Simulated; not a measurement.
# TbRh5, PBE: a self-consistent calculation at fixed positions

Program: an electronic-structure code (development build), plane waves with its own PAW datasets. The cell is strained, with displaced atoms. It was generated, and needn't be a real material.

## Input

Lengths are in Å, energies in eV and positions fractional. Keys for the starting density, mixing and convergence are left out.

```yaml
crystal:
  lattice:
    - [2.590565, 4.464668, -0.051703]
    - [-2.615765, 4.479218, -0.046366]
    - [-0.00446, -0.047312, 4.3602]
  atoms:
    - { symbol: Tb, position: [0.034481, 0.919388, 0.049074] }
    - { symbol: Rh, position: [0.513968, 0.47094, 0.448798] }
    - { symbol: Rh, position: [0.487667, 0.021695, 0.465404] }
    - { symbol: Rh, position: [0.965946, 0.555777, 0.539733] }
    - { symbol: Rh, position: [0.331429, 0.361855, 0.965468] }
    - { symbol: Rh, position: [0.633676, 0.660351, 0.025705] }
kpoints:
  mp_grid: { grid: [4, 4, 4], shift: [0.0, 0.5, 0.0] }
magnetization:
  spin_polarized: false
scf:
  occupations: { method: fermi_dirac }
  lower_state_search: "off"
hamiltonian:
  pseudopotentials: { kind: paw }
  xc: pbe
basis:
  ecutwfc: 420
```

## Result

- Free energy: -41953.2016 eV per cell, -6992.2003 eV per atom (its zero depends on the PAW datasets)
- Energy extrapolated to zero smearing: -41952.7314 eV per cell
- Valence electrons: 104
- k-points at the start of the run: 32
- Spin: not polarised

Electrons near each atom are the smooth valence density's integral over a sphere (radii in Å: Tb 1.40, Rh 1.40). The spheres may overlap, only waves up to 11 Å⁻¹ are summed, and the values aren't ionic charges.

| Atom | Electrons |
|---|---|
| Tb 1 | 17.02 |
| Rh 2 | 16.64 |
| Rh 3 | 16.46 |
| Rh 4 | 16.45 |
| Rh 5 | 16.52 |
| Rh 6 | 16.51 |

Long-wave Fourier components of the smooth valence density, as its integral over the cell times exp(-iG·r), in electrons:

| h k l | d, Å | Re | Im |
|---|---|---|---|
| 0 1 0 | 4.510 | -15.9 | 8.72 |
| 1 0 0 | 4.488 | -15.2 | -1.91 |
| 1 1 0 | 4.471 | -7.87 | 7.85 |
| 0 0 1 | 4.359 | 1.39 | -7.56 |
| 1 1 -1 | 3.156 | 18.1 | 7.51 |
| 0 1 -1 | 3.149 | 3.59 | 11.6 |
| 1 0 -1 | 3.147 | 7.15 | -11.2 |
| 0 1 1 | 3.120 | 9.98 | 1.01 |
| 1 0 1 | 3.107 | 11.4 | -1.14 |
| 1 1 1 | 3.088 | 12.2 | -7.74 |
| 1 -1 0 | 2.603 | 17.9 | -12.9 |
| 1 2 0 | 2.593 | 14.8 | 1.72 |
| 2 1 0 | 2.580 | 18.3 | 2.71 |
| 0 2 0 | 2.255 | 21.0 | 3.77 |

This state isn't known to be the ground state.
